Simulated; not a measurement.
# Li2Y2F8, a composed functional: a self-consistent calculation at fixed positions

Program: an electronic-structure code (development build), plane waves with its own PAW datasets. The cell is disordered. It was generated, and needn't be a real material.

## Input

Lengths are in Å, energies in eV and positions fractional. Keys for the starting density, mixing and convergence are left out.

```yaml
crystal:
  lattice:
    - [5.35767, 0.218729, 0.141393]
    - [0.238032, 4.859422, 0.710324]
    - [-0.28576, -1.123504, 5.143491]
  atoms:
    - { symbol: Li, position: [0.790331, 0.879433, 0.469379] }
    - { symbol: Li, position: [0.220273, 0.587111, 0.840564] }
    - { symbol: "Y", position: [0.898924, 0.131505, 0.991609] }
    - { symbol: "Y", position: [0.394183, 0.318472, 0.343141] }
    - { symbol: F, position: [0.987953, 0.226113, 0.51565] }
    - { symbol: F, position: [0.751405, 0.411108, 0.632959] }
    - { symbol: F, position: [0.543233, 0.671936, 0.66359] }
    - { symbol: F, position: [0.15501, 0.961217, 0.616315] }
    - { symbol: F, position: [0.064484, 0.685986, 0.230089] }
    - { symbol: F, position: [0.600541, 0.547672, 0.945334] }
    - { symbol: F, position: [0.832004, 0.664965, 0.812067] }
    - { symbol: F, position: [0.315431, 0.82534, 0.333294] }
kpoints:
  mp_grid: { grid: [4, 4, 4], shift: [0.0, 0.5, 0.5] }
magnetization:
  spin_polarized: false
scf:
  occupations: { method: fermi_dirac, width: 0.0695 }
  lower_state_search: "off"
hamiltonian:
  pseudopotentials: { kind: paw }
  xc: { exchange: r2scan, correlation: pbe }
basis:
  ecutwfc: 500
```

## Result

- Free energy: -14590.6721 eV per cell, -1215.8893 eV per atom (its zero depends on the PAW datasets)
- Energy extrapolated to zero smearing: -14590.6231 eV per cell
- Valence electrons: 84
- k-points at the start of the run: 32
- Spin: not polarised

Electrons near each atom are the smooth valence density's integral over a sphere (radii in Å: Li 1.40, Y 1.40, F 0.96). The spheres may overlap, only waves up to 11 Å⁻¹ are summed, and the values aren't ionic charges.

| Atom | Electrons |
|---|---|
| Li 1 | 3.01 |
| Li 2 | 2.94 |
| Y 3 | 8.69 |
| Y 4 | 8.68 |
| F 5 | 6.85 |
| F 6 | 6.92 |
| F 7 | 6.89 |
| F 8 | 6.83 |
| F 9 | 6.80 |
| F 10 | 6.86 |
| F 11 | 6.97 |
| F 12 | 6.82 |

Long-wave Fourier components of the smooth valence density, as the integral over the cell of the density times exp(-iG·r), in electrons:

| h k l | d, Å | Re | Im |
|---|---|---|---|
| 1 0 0 | 5.338 | 6.34 | 3.96 |
| 0 0 1 | 5.256 | -10.1 | 6.63 |
| 0 1 0 | 4.884 | -8.45 | 6.92 |
| 1 0 -1 | 3.804 | 17.7 | 8.76 |
| 1 1 0 | 3.777 | 16.2 | -15.6 |
| 0 1 -1 | 3.708 | -2.16 | 9.50 |
| 1 0 1 | 3.689 | -16.3 | 9.62 |
| 0 1 1 | 3.461 | -8.15 | -2.64 |
| 1 -1 0 | 3.452 | 7.94 | -6.16 |
| 1 1 -1 | 3.183 | -18.4 | 7.11 |
| 1 1 1 | 2.963 | 16.5 | 9.30 |
| 1 -1 1 | 2.925 | 2.94 | 11.9 |
| 1 -1 -1 | 2.848 | 1.43 | -8.46 |
| 2 0 0 | 2.669 | 1.11 | 2.09 |

This state isn't known to be the ground state.
